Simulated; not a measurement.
# Ba2S6Ta2, B3LYP: a self-consistent calculation at fixed positions

Program: an electronic-structure code (development build), plane waves with its own PAW datasets. The cell is strained, with displaced atoms. It was generated, and needn't be a real material.

## Input

Lengths are in Å, energies in eV and positions fractional. Keys for the starting density, mixing and convergence are left out.

```yaml
crystal:
  lattice:
    - [7.002166, -0.010758, 0.016323]
    - [-3.5104, 6.06572, -0.027505]
    - [0.013695, -0.01874, 5.894195]
  atoms:
    - { symbol: Ba, position: [0.354578, 0.762089, 0.754273] }
    - { symbol: Ba, position: [0.653221, 0.298242, 0.267812] }
    - { symbol: S, position: [0.187665, 0.333575, 0.268052] }
    - { symbol: S, position: [0.832951, 0.132231, 0.738456] }
    - { symbol: S, position: [0.627346, 0.803511, 0.280122] }
    - { symbol: S, position: [0.782321, 0.607591, 0.743208] }
    - { symbol: S, position: [0.224232, 0.86293, 0.243213] }
    - { symbol: S, position: [0.349174, 0.205975, 0.779163] }
    - { symbol: Ta, position: [0.021445, 0.047386, 0.020456] }
    - { symbol: Ta, position: [0.986431, 0.990507, 0.51366] }
kpoints:
  mp_grid: { grid: [2, 2, 2], shift: [0, 0, 0] }
magnetization:
  spin_polarized: false
scf:
  occupations: { method: cold, width: 0.0326 }
hamiltonian:
  pseudopotentials: { kind: paw }
  xc: b3lyp
basis:
  ecutwfc: 420
```

## Result

The hybrid ran on the mesh above. Its free energy and density were then corrected to a 3×3×3 mesh, by adding the change that a BLYP run showed between the two meshes.

- Free energy: -37274.7677 eV per cell, -3727.4768 eV per atom (its zero depends on the PAW datasets)
- Valence electrons: 82
- k-points at the start of the run: 8
- Spin: not polarised

Electrons near each atom are the smooth valence density's integral over a sphere (radii in Å: Ba 1.40, S 1.32, Ta 1.40). The spheres may overlap, only waves up to 11 Å⁻¹ are summed, and the values aren't ionic charges.

| Atom | Electrons |
|---|---|
| Ba 1 | 7.32 |
| Ba 2 | 7.30 |
| S 3 | 5.52 |
| S 4 | 5.71 |
| S 5 | 5.32 |
| S 6 | 5.25 |
| S 7 | 5.37 |
| S 8 | 5.42 |
| Ta 9 | 11.18 |
| Ta 10 | 11.17 |

Long-wave Fourier components of the smooth valence density, as its integral over the cell times exp(-iG·r), in electrons:

| h k l | d, Å | Re | Im |
|---|---|---|---|
| 1 -1 0 | 6.071 | 16.6 | 1.10 |
| 0 1 0 | 6.060 | 22.4 | -3.17 |
| 1 0 0 | 6.055 | 12.3 | -1.06 |
| 0 0 1 | 5.894 | -1.62 | -0.38 |
| 1 -1 1 | 4.244 | -0.69 | -0.26 |
| 0 1 -1 | 4.239 | 3.41 | -3.50 |
| 1 0 1 | 4.225 | -0.67 | -3.43 |
| 1 0 -1 | 4.222 | 0.54 | -4.43 |
| 1 -1 -1 | 4.214 | 0.31 | -0.08 |
| 0 1 1 | 4.212 | -3.35 | -2.85 |
| 1 -2 0 | 3.504 | 14.2 | 9.64 |
| 2 -1 0 | 3.501 | 17.2 | 3.57 |
| 1 1 0 | 3.495 | 15.7 | -6.86 |
| 2 -2 0 | 3.035 | 6.08 | 3.94 |

This state isn't known to be the ground state.
